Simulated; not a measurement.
# Lu2Bi4O8Br2, r2SCAN: a self-consistent calculation at fixed positions

Program: an electronic-structure code (development build), plane waves with its own PAW datasets. The cell is a slab in vacuum. It was generated, and needn't be a real material.

## Input

Lengths are in Å, energies in eV and positions fractional. Keys for the starting density, mixing and convergence are left out.

```yaml
crystal:
  lattice:
    - [3.818475, 0.0, 0.0]
    - [0.011957, 3.730168, 0.0]
    - [0.0, 0.0, 29.478141]
  atoms:
    - { symbol: Lu, position: [0.09125, 0.989339, 0.247969] }
    - { symbol: Lu, position: [0.179681, 0.020625, 0.557137] }
    - { symbol: Bi, position: [0.648869, 0.485134, 0.16349] }
    - { symbol: Bi, position: [0.613903, 0.585664, 0.469839] }
    - { symbol: Bi, position: [0.447571, 0.613279, 0.016808] }
    - { symbol: Bi, position: [0.582016, 0.52695, 0.326038] }
    - { symbol: O, position: [0.53516, 0.025209, 0.203616] }
    - { symbol: O, position: [0.607978, 0.00417, 0.50281] }
    - { symbol: O, position: [0.097961, 0.495974, 0.202354] }
    - { symbol: O, position: [0.216557, 0.548618, 0.508702] }
    - { symbol: O, position: [0.552014, 0.081699, 0.290268] }
    - { symbol: O, position: [0.705525, 0.012278, 0.604047] }
    - { symbol: O, position: [0.077589, 0.501842, 0.297869] }
    - { symbol: O, position: [0.142838, 0.468043, 0.5954] }
    - { symbol: Br, position: [0.987431, 0.012507, 0.097432] }
    - { symbol: Br, position: [0.006721, 0.985596, 0.390262] }
kpoints:
  mp_grid: { grid: [5, 5, 1], shift: [0.5, 0.5, 0.0] }
magnetization:
  spin_polarized: false
scf:
  occupations: { method: fermi_dirac }
hamiltonian:
  pseudopotentials: { kind: paw }
  xc: r2scan
basis:
  ecutwfc: 500
```

## Result

- Free energy: -89266.1368 eV per cell, -5579.1336 eV per atom (its zero depends on the PAW datasets)
- Energy extrapolated to zero smearing: -89266.0125 eV per cell
- Valence electrons: 172
- k-points at the start of the run: 13
- Spin: not polarised

Electrons near each atom are the smooth valence density's integral over a sphere (radii in Å: Lu 1.40, Bi 1.40, O 0.95, Br 1.40). The spheres may overlap, only waves up to 11 Å⁻¹ are summed, and the values aren't ionic charges.

| Atom | Electrons |
|---|---|
| Lu 1 | 23.07 |
| Lu 2 | 23.06 |
| Bi 3 | 12.85 |
| Bi 4 | 13.38 |
| Bi 5 | 12.56 |
| Bi 6 | 13.10 |
| O 7 | 5.77 |
| O 8 | 5.89 |
| O 9 | 5.79 |
| O 10 | 5.83 |
| O 11 | 5.86 |
| O 12 | 5.31 |
| O 13 | 5.84 |
| O 14 | 5.45 |
| Br 15 | 6.11 |
| Br 16 | 6.14 |

Long-wave Fourier components of the smooth valence density, as its integral over the cell times exp(-iG·r), in electrons:

| h k l | d, Å | Re | Im |
|---|---|---|---|
| 0 0 1 | 29.478 | -43.1 | -70.3 |
| 0 0 2 | 14.739 | 5.53 | -27.7 |
| 0 0 3 | 9.826 | -17.8 | 49.8 |
| 0 0 4 | 7.370 | 37.1 | -29.1 |
| 0 0 5 | 5.896 | 6.59 | 3.46 |
| 0 0 6 | 4.913 | 1.48 | -9.19 |
| 0 0 7 | 4.211 | 15.1 | -10.6 |
| 1 0 0 | 3.818 | -0.04 | -15.6 |
| 1 0 1 | 3.787 | -2.79 | 8.55 |
| 1 0 -1 | 3.787 | -11.7 | 11.6 |
| 0 1 0 | 3.730 | 11.6 | 7.22 |
| 0 1 1 | 3.701 | -14.8 | 4.12 |
| 0 1 -1 | 3.701 | -18.6 | 0.01 |
| 1 0 2 | 3.696 | -27.9 | -14.8 |

This state isn't known to be the ground state.
